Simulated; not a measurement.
# Ag4Hg2S4, PBE with spin-orbit coupling: a self-consistent calculation at fixed positions

Program: an electronic-structure code (development build), plane waves with its own PAW datasets. The cell is strained, with displaced atoms. It was generated, and needn't be a real material.

## Input

Lengths are in Å, energies in eV and positions fractional. Keys for the starting density, mixing and convergence are left out.

```yaml
crystal:
  lattice:
    - [4.131129, 0.047766, 0.032639]
    - [0.09466, 8.181618, 0.054308]
    - [-1.930503, 0.019761, 6.290239]
  atoms:
    - { symbol: Ag, position: [0.661145, 0.159884, 0.407223] }
    - { symbol: Ag, position: [0.365634, 0.660494, 0.071355] }
    - { symbol: Ag, position: [0.341586, 0.843881, 0.581828] }
    - { symbol: Ag, position: [0.556741, 0.354543, 0.875777] }
    - { symbol: Hg, position: [0.972587, 0.99316, 0.975054] }
    - { symbol: Hg, position: [0.976218, 0.492523, 0.51869] }
    - { symbol: S, position: [0.172926, 0.379276, 0.257001] }
    - { symbol: S, position: [0.795386, 0.871583, 0.266171] }
    - { symbol: S, position: [0.848922, 0.603986, 0.770203] }
    - { symbol: S, position: [0.199236, 0.138468, 0.704699] }
kpoints:
  mp_grid: { grid: [5, 3, 3], shift: [0.0, 0.5, 0.5] }
magnetization:
  noncollinear: true
  spin_orbit: true
scf:
  occupations: { method: cold, width: 0.1603 }
hamiltonian:
  pseudopotentials: { kind: paw_fr }
  xc: pbe
basis:
  ecutwfc: 420
```

## Result

- Free energy: -61687.4264 eV per cell, -6168.7426 eV per atom (its zero depends on the PAW datasets)
- Energy extrapolated to zero smearing: -61687.4264 eV per cell
- Valence electrons: 140
- k-points at the start of the run: 23
- Spin: spinor wavefunctions, with every site's spin moment under 0.01 μB

Electrons near each atom are the smooth valence density's integral over a sphere (radii in Å: Ag 1.40, Hg 1.40, S 1.32). The spheres may overlap, only waves up to 11 Å⁻¹ are summed, and the values aren't ionic charges.

| Atom | Electrons |
|---|---|
| Ag 1 | 17.98 |
| Ag 2 | 17.95 |
| Ag 3 | 17.89 |
| Ag 4 | 17.99 |
| Hg 5 | 18.53 |
| Hg 6 | 18.99 |
| S 7 | 5.32 |
| S 8 | 5.26 |
| S 9 | 5.65 |
| S 10 | 5.31 |

Long-wave Fourier components of the smooth valence density, as its integral over the cell times exp(-iG·r), in electrons:

| h k l | d, Å | Re | Im |
|---|---|---|---|
| 0 1 0 | 8.179 | -1.91 | -0.02 |
| 0 0 1 | 6.305 | -3.19 | 8.19 |
| 0 1 1 | 5.026 | 2.98 | 2.04 |
| 0 1 -1 | 4.962 | -0.03 | 8.99 |
| 0 2 0 | 4.090 | 8.30 | 4.19 |
| 1 0 0 | 3.958 | -3.92 | -1.25 |
| 1 0 -1 | 3.890 | -9.95 | -3.83 |
| 1 1 0 | 3.600 | 27.7 | 5.36 |
| 1 1 -1 | 3.537 | 24.0 | 7.57 |
| 1 -1 0 | 3.527 | -20.8 | 0.56 |
| 1 -1 -1 | 3.490 | 25.1 | 0.37 |
| 0 2 1 | 3.452 | -13.9 | 2.30 |
| 0 2 -1 | 3.411 | 17.6 | -7.22 |
| 0 0 2 | 3.152 | 34.3 | 4.67 |

This state isn't known to be the ground state.
